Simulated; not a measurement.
# Cu8Te8Au, a composed functional: a self-consistent calculation at fixed positions

Program: an electronic-structure code (development build), plane waves with its own PAW datasets. The cell is a crystal's, with a point defect. It was generated, and needn't be a real material.

## Input

Lengths are in Å, energies in eV and positions fractional. Keys for the starting density, mixing and convergence are left out.

```yaml
crystal:
  lattice:
    - [6.419433, -0.030692, 0.08617]
    - [-0.039807, 8.369772, 0.022332]
    - [3.304709, 0.003635, 7.134531]
  atoms:
    - { symbol: Cu, position: [0.387284, 0.3952, 0.442262] }
    - { symbol: Cu, position: [0.416746, 0.897569, 0.438841] }
    - { symbol: Cu, position: [0.932457, 0.375946, 0.436894] }
    - { symbol: Cu, position: [0.913682, 0.898232, 0.436169] }
    - { symbol: Cu, position: [0.066114, 0.122209, 0.549214] }
    - { symbol: Cu, position: [0.033751, 0.589111, 0.532768] }
    - { symbol: Cu, position: [0.542041, 0.130728, 0.575421] }
    - { symbol: Cu, position: [0.602161, 0.635344, 0.538405] }
    - { symbol: Te, position: [0.073322, 0.135549, 0.208454] }
    - { symbol: Te, position: [0.057856, 0.638384, 0.234071] }
    - { symbol: Te, position: [0.563866, 0.097135, 0.170253] }
    - { symbol: Te, position: [0.476828, 0.633693, 0.231433] }
    - { symbol: Te, position: [0.516959, 0.391953, 0.77324] }
    - { symbol: Te, position: [0.453518, 0.863708, 0.804871] }
    - { symbol: Te, position: [0.004633, 0.369302, 0.72808] }
    - { symbol: Te, position: [0.944135, 0.899462, 0.795661] }
    - { symbol: Au, position: [0.280238, 0.39351, 0.205661] }
kpoints:
  mp_grid: { grid: [3, 2, 3], shift: [0.0, 0.0, 0.5] }
magnetization:
  spin_polarized: false
scf:
  occupations: { method: fermi_dirac, width: 0.0972 }
  lower_state_search: "off"
hamiltonian:
  pseudopotentials: { kind: paw }
  xc:
    exchange: { pbe: { weight: 1.0, kappa: 0.782, mu: 0.1324 } }
    correlation: lda
basis:
  ecutwfc: 420
```

## Result

- Free energy: -121718.6371 eV per cell, -7159.9198 eV per atom (its zero depends on the PAW datasets)
- Energy extrapolated to zero smearing: -121718.5272 eV per cell
- Valence electrons: 299
- k-points at the start of the run: 10
- Spin: not polarised

Electrons near each atom are the smooth valence density's integral over a sphere (radii in Å: Cu 1.40, Te 1.40, Au 1.40). The spheres may overlap, only waves up to 11 Å⁻¹ are summed, and the values aren't ionic charges.

| Atom | Electrons |
|---|---|
| Cu 1 | 18.92 |
| Cu 2 | 18.46 |
| Cu 3 | 19.34 |
| Cu 4 | 18.48 |
| Cu 5 | 18.73 |
| Cu 6 | 19.12 |
| Cu 7 | 18.32 |
| Cu 8 | 18.44 |
| Te 9 | 14.28 |
| Te 10 | 14.48 |
| Te 11 | 14.09 |
| Te 12 | 14.40 |
| Te 13 | 14.12 |
| Te 14 | 14.03 |
| Te 15 | 14.38 |
| Te 16 | 14.06 |
| Au 17 | 18.61 |

Long-wave Fourier components of the smooth valence density, as its integral over the cell times exp(-iG·r), in electrons:

| h k l | d, Å | Re | Im |
|---|---|---|---|
| 0 1 0 | 8.369 | -11.5 | -13.3 |
| 0 0 1 | 7.090 | -107 | -21.2 |
| 1 0 1 | 5.906 | -42.1 | -5.30 |
| 1 0 0 | 5.788 | 0.35 | -21.4 |
| 0 1 1 | 5.424 | 8.17 | 15.2 |
| 0 1 -1 | 5.395 | 10.7 | -11.2 |
| 1 -1 1 | 4.841 | 16.5 | -6.54 |
| 1 1 1 | 4.811 | 30.7 | 17.8 |
| 1 -1 0 | 4.785 | 12.2 | 22.2 |
| 1 1 0 | 4.737 | -16.7 | 7.92 |
| 0 2 0 | 4.185 | 24.2 | 14.2 |
| 1 0 2 | 3.855 | 2.51 | 21.5 |
| 1 0 -1 | 3.758 | 11.5 | -1.96 |
| 0 2 1 | 3.612 | -41.1 | -1.54 |

This state isn't known to be the ground state.
